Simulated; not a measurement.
# SmHo3, PBE: a self-consistent calculation at fixed positions

Program: an electronic-structure code (development build), plane waves with its own PAW datasets. The cell is a known structure type with other elements put in, then strained and with its atoms displaced. It was generated, and needn't be a real material.

## Input

Lengths are in Å, energies in eV and positions fractional. Keys for the starting density, mixing and convergence are left out.

```yaml
crystal:
  lattice:
    - [4.538622, 0.005936, 0.013542]
    - [0.005936, 4.592527, -0.030403]
    - [0.013542, -0.030403, 4.560856]
  atoms:
    - { symbol: Sm, position: [0.007628, 0.004478, 0.007863] }
    - { symbol: Ho, position: [0.986178, 0.50061, 0.50096] }
    - { symbol: Ho, position: [0.494954, 0.986358, 0.488518] }
    - { symbol: Ho, position: [0.495514, 0.503152, 0.989838] }
kpoints:
  mp_grid: { grid: [4, 4, 4], shift: [0.0, 0.5, 0.5] }
magnetization:
  spin_polarized: false
scf:
  occupations: { method: fermi_dirac }
  lower_state_search: "off"
hamiltonian:
  pseudopotentials: { kind: paw }
  xc: pbe
basis:
  ecutwfc: 420
```

## Result

- Free energy: -42190.2867 eV per cell, -10547.5717 eV per atom (its zero depends on the PAW datasets)
- Energy extrapolated to zero smearing: -42189.1608 eV per cell
- Valence electrons: 79
- k-points at the start of the run: 32
- Spin: not polarised

Electrons near each atom are the smooth valence density's integral over a sphere (radii in Å: Sm 1.40, Ho 1.40). The spheres may overlap, only waves up to 11 Å⁻¹ are summed, and the values aren't ionic charges.

| Atom | Electrons |
|---|---|
| Sm 1 | 14.02 |
| Ho 2 | 19.23 |
| Ho 3 | 19.24 |
| Ho 4 | 19.23 |

Long-wave Fourier components of the smooth valence density, as its integral over the cell times exp(-iG·r), in electrons:

| h k l | d, Å | Re | Im |
|---|---|---|---|
| 0 1 0 | 4.592 | -5.12 | 1.53 |
| 0 0 1 | 4.561 | -5.06 | -0.63 |
| 1 0 0 | 4.538 | -5.12 | -0.12 |
| 0 1 -1 | 3.258 | -4.93 | 1.23 |
| 1 1 0 | 3.232 | -4.86 | -3.43 |
| 1 0 1 | 3.227 | -4.99 | -1.88 |
| 1 -1 0 | 3.224 | -4.92 | -0.02 |
| 0 1 1 | 3.215 | -4.82 | -3.71 |
| 1 0 -1 | 3.207 | -4.91 | -1.37 |
| 1 -1 1 | 2.650 | 44.5 | 2.13 |
| 1 1 -1 | 2.643 | 44.4 | 0.77 |
| 1 1 1 | 2.631 | 44.0 | 3.21 |
| 1 -1 -1 | 2.616 | 44.0 | -0.33 |
| 0 2 0 | 2.296 | 38.9 | 0.99 |

This state isn't known to be the ground state.
